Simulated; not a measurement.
# Mo4Co2S8, r2SCAN: a self-consistent calculation at fixed positions

Program: an electronic-structure code (development build), plane waves with its own PAW datasets. The cell is a crystal's, with a point defect. It was generated, and needn't be a real material.

## Input

Lengths are in Å, energies in eV and positions fractional. Keys for the starting density, mixing and convergence are left out.

```yaml
crystal:
  lattice:
    - [-0.135207, 6.767289, -0.089845]
    - [3.932693, -1.838807, 5.282632]
    - [2.843672, 0.011953, -5.142277]
  atoms:
    - { symbol: Mo, position: [0.994591, 0.004635, 0.991412] }
    - { symbol: Co, position: [0.499091, 0.005396, 0.005349] }
    - { symbol: S, position: [0.17886, 0.734839, 0.034864] }
    - { symbol: S, position: [0.684067, 0.741746, 0.046443] }
    - { symbol: S, position: [0.328649, 0.278397, 0.98043] }
    - { symbol: S, position: [0.806985, 0.262919, 0.966275] }
    - { symbol: S, position: [0.060152, 0.207429, 0.444342] }
    - { symbol: S, position: [0.557562, 0.209628, 0.442489] }
    - { symbol: S, position: [0.46373, 0.79913, 0.564956] }
    - { symbol: S, position: [0.957392, 0.809026, 0.56534] }
    - { symbol: Mo, position: [0.122145, 0.51544, 0.300427] }
    - { symbol: Mo, position: [0.615152, 0.501516, 0.308259] }
    - { symbol: Co, position: [0.388013, 0.495128, 0.694968] }
    - { symbol: Mo, position: [0.868217, 0.471925, 0.679934] }
kpoints:
  mp_grid: { grid: [3, 3, 4], shift: [0.0, 0.0, 0.5] }
magnetization:
  spin_polarized: false
scf:
  occupations: { method: fermi_dirac }
  lower_state_search: "off"
hamiltonian:
  pseudopotentials: { kind: paw }
  xc: r2scan
basis:
  ecutwfc: 500
```

## Result

- Free energy: -37385.9535 eV per cell, -2670.4253 eV per atom (its zero depends on the PAW datasets)
- Energy extrapolated to zero smearing: -37385.7521 eV per cell
- Valence electrons: 138
- k-points at the start of the run: 18
- Spin: not polarised

Electrons near each atom are the smooth valence density's integral over a sphere (radii in Å: Mo 1.40, Co 1.39, S 1.32). The spheres may overlap, only waves up to 11 Å⁻¹ are summed, and the values aren't ionic charges.

| Atom | Electrons |
|---|---|
| Mo 1 | 12.75 |
| Co 2 | 16.61 |
| S 3 | 5.40 |
| S 4 | 5.39 |
| S 5 | 5.48 |
| S 6 | 5.50 |
| S 7 | 5.45 |
| S 8 | 5.53 |
| S 9 | 5.38 |
| S 10 | 5.51 |
| Mo 11 | 12.54 |
| Mo 12 | 12.66 |
| Co 13 | 16.45 |
| Mo 14 | 12.62 |

Long-wave Fourier components of the smooth valence density, as the integral over the cell of the density times exp(-iG·r), in electrons:

| h k l | d, Å | Re | Im |
|---|---|---|---|
| 1 0 0 | 6.424 | -8.46 | -0.94 |
| 0 1 0 | 5.952 | -19.5 | -2.31 |
| 0 0 1 | 5.346 | 9.74 | 3.04 |
| 1 -1 0 | 5.272 | -0.89 | 2.44 |
| 0 1 -1 | 5.190 | 36.2 | 2.84 |
| 1 0 -1 | 4.394 | -4.72 | 2.81 |
| 1 -1 1 | 4.373 | -8.65 | 4.08 |
| 1 0 1 | 3.874 | -1.85 | -2.77 |
| 1 1 0 | 3.809 | 2.08 | 3.61 |
| 1 1 -1 | 3.768 | -5.54 | -4.29 |
| 0 1 1 | 3.346 | 31.7 | -3.79 |
| 1 -1 -1 | 3.340 | -2.50 | -4.94 |
| 2 -1 0 | 3.294 | 17.1 | -4.19 |
| 1 -2 1 | 3.255 | 0.04 | -2.43 |

This state isn't known to be the ground state. Spin polarisation was switched off, and a magnetic state may lie much lower.
